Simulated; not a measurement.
# Zr4Cu2S8, PBE: a self-consistent calculation at fixed positions

Program: an electronic-structure code (development build), plane waves with its own PAW datasets. The cell is strained, with displaced atoms. It was generated, and needn't be a real material.

## Input

Lengths are in Å, energies in eV and positions fractional. Keys for the starting density, mixing and convergence are left out.

```yaml
crystal:
  lattice:
    - [2.7e-05, 5.101648, 5.102566]
    - [5.101838, -0.000601, 5.103194]
    - [5.101329, 5.101766, -9.1e-05]
  atoms:
    - { symbol: Zr, position: [0.62716, 0.611422, 0.615525] }
    - { symbol: Zr, position: [0.119129, 0.615851, 0.634963] }
    - { symbol: Zr, position: [0.644021, 0.593372, 0.127324] }
    - { symbol: Zr, position: [0.600365, 0.154697, 0.605685] }
    - { symbol: Cu, position: [0.000191, 0.985689, 0.984047] }
    - { symbol: Cu, position: [0.247606, 0.250293, 0.238552] }
    - { symbol: S, position: [0.37251, 0.377172, 0.38291] }
    - { symbol: S, position: [0.387608, 0.880364, 0.855111] }
    - { symbol: S, position: [0.369435, 0.383178, 0.857637] }
    - { symbol: S, position: [0.857683, 0.385685, 0.902914] }
    - { symbol: S, position: [0.849555, 0.366119, 0.39584] }
    - { symbol: S, position: [0.875006, 0.878822, 0.886379] }
    - { symbol: S, position: [0.36227, 0.885358, 0.398477] }
    - { symbol: S, position: [0.872683, 0.876424, 0.387871] }
kpoints:
  mp_grid: { grid: [3, 3, 3], shift: [0.0, 0.0, 0.0] }
magnetization:
  spin_polarized: false
scf:
  occupations: { method: fermi_dirac }
  lower_state_search: "off"
hamiltonian:
  pseudopotentials: { kind: paw }
  xc: pbe
basis:
  ecutwfc: 420
```

## Result

- Free energy: -37218.2044 eV per cell, -2658.4432 eV per atom (its zero depends on the PAW datasets)
- Energy extrapolated to zero smearing: -37218.1189 eV per cell
- Valence electrons: 134
- k-points at the start of the run: 14
- Spin: not polarised

Electrons near each atom are the smooth valence density's integral over a sphere (radii in Å: Zr 1.40, Cu 1.40, S 1.32). The spheres may overlap, only waves up to 11 Å⁻¹ are summed, and the values aren't ionic charges.

| Atom | Electrons |
|---|---|
| Zr 1 | 10.23 |
| Zr 2 | 10.21 |
| Zr 3 | 10.33 |
| Zr 4 | 10.42 |
| Cu 5 | 19.05 |
| Cu 6 | 18.81 |
| S 7 | 5.69 |
| S 8 | 5.51 |
| S 9 | 5.67 |
| S 10 | 5.70 |
| S 11 | 5.73 |
| S 12 | 5.73 |
| S 13 | 5.52 |
| S 14 | 5.52 |

Long-wave Fourier components of the smooth valence density, as its integral over the cell times exp(-iG·r), in electrons:

| h k l | d, Å | Re | Im |
|---|---|---|---|
| 0 1 0 | 5.892 | 0.60 | -6.05 |
| 0 0 1 | 5.891 | 2.87 | -1.74 |
| 1 1 1 | 5.891 | 1.78 | 6.07 |
| 1 0 0 | 5.891 | 3.53 | -3.19 |
| 1 1 0 | 5.103 | 1.64 | 1.49 |
| 1 0 1 | 5.102 | 6.17 | 0.49 |
| 0 1 1 | 5.102 | -1.63 | 2.22 |
| 0 1 -1 | 3.608 | 31.6 | 0.44 |
| 1 2 1 | 3.608 | 30.6 | 9.61 |
| 2 1 1 | 3.608 | 30.8 | 4.30 |
| 1 -1 0 | 3.608 | 31.3 | -7.19 |
| 1 0 -1 | 3.608 | 31.1 | -0.84 |
| 1 1 2 | 3.607 | 30.2 | 5.54 |
| 1 2 0 | 3.077 | 21.4 | 24.9 |

This state isn't known to be the ground state.
